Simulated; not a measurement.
# B3N6LiSr4, PBE: a self-consistent calculation at fixed positions

Program: an electronic-structure code (development build), plane waves with its own PAW datasets. The cell matches entry 8103449 of the Crystallography Open Database, at 1.038 times its volume per atom.

## Input

Lengths are in Å, energies in eV and positions fractional. Keys for the starting density, mixing and convergence are left out.

```yaml
crystal:
  lattice:
    - [-3.775088, 3.775088, 3.775088]
    - [3.775088, -3.775088, 3.775088]
    - [3.775088, 3.775088, -3.775088]
  atoms:
    - { symbol: B, position: [0.0, 0.5, 0.5] }
    - { symbol: B, position: [0.5, 0.0, 0.5] }
    - { symbol: B, position: [0.5, 0.5, 0.0] }
    - { symbol: "N", position: [0.0, 0.3179, 0.3179] }
    - { symbol: "N", position: [0.3179, 0.0, 0.3179] }
    - { symbol: "N", position: [0.0, 0.6821, 0.6821] }
    - { symbol: "N", position: [0.6821, 0.0, 0.6821] }
    - { symbol: "N", position: [0.3179, 0.3179, 0.0] }
    - { symbol: "N", position: [0.6821, 0.6821, 0.0] }
    - { symbol: Li, position: [0.0, 0.0, 0.0] }
    - { symbol: Sr, position: [0.5, 0.5, 0.5] }
    - { symbol: Sr, position: [0.5, 0.0, 0.0] }
    - { symbol: Sr, position: [0.0, 0.0, 0.5] }
    - { symbol: Sr, position: [0.0, 0.5, 0.0] }
kpoints:
  mp_grid: { grid: [4, 4, 4], shift: [0.0, 0.0, 0.0] }
magnetization:
  spin_polarized: false
scf:
  occupations: { method: fermi_dirac }
  lower_state_search: "off"
hamiltonian:
  pseudopotentials: { kind: paw }
  xc: pbe
basis:
  ecutwfc: 420
```

## Result

- Free energy: -17168.4411 eV per cell, -1226.3172 eV per atom (its zero depends on the PAW datasets)
- Energy extrapolated to zero smearing: -17168.4411 eV per cell
- Valence electrons: 82
- k-points at the start of the run: 8
- Spin: not polarised

Electrons near each atom are the smooth valence density's integral over a sphere (radii in Å: B 1.15, N 1.02, Li 1.40, Sr 1.40). The spheres may overlap, only waves up to 11 Å⁻¹ are summed, and the values aren't ionic charges.

| Atom | Electrons |
|---|---|
| B 1 | 4.19 |
| B 2 | 4.19 |
| B 3 | 4.19 |
| N 4 | 5.03 |
| N 5 | 5.03 |
| N 6 | 5.03 |
| N 7 | 5.03 |
| N 8 | 5.03 |
| N 9 | 5.03 |
| Li 10 | 2.69 |
| Sr 11 | 8.07 |
| Sr 12 | 8.07 |
| Sr 13 | 8.07 |
| Sr 14 | 8.07 |

Long-wave Fourier components of the smooth valence density, as its integral over the cell times exp(-iG·r), in electrons:

| h k l | d, Å | Re | Im |
|---|---|---|---|
| 1 0 0 | 5.339 | 1.85 | 0.00 |
| 0 0 1 | 5.339 | 1.85 | 0.00 |
| 0 1 0 | 5.339 | 1.85 | 0.00 |
| 0 1 -1 | 5.339 | 1.85 | 0.00 |
| 1 0 -1 | 5.339 | 1.85 | 0.00 |
| 1 -1 0 | 5.339 | 1.85 | 0.00 |
| 1 1 -1 | 3.775 | -5.28 | 0.00 |
| 1 -1 1 | 3.775 | -5.28 | 0.00 |
| 1 -1 -1 | 3.775 | -5.28 | 0.00 |
| 1 1 0 | 3.082 | -10.3 | 0.00 |
| 0 1 1 | 3.082 | -10.3 | 0.00 |
| 0 1 -2 | 3.082 | -10.3 | 0.00 |
| 0 2 -1 | 3.082 | -10.3 | 0.00 |
| 1 0 1 | 3.082 | -10.3 | 0.00 |

This state isn't known to be the ground state.
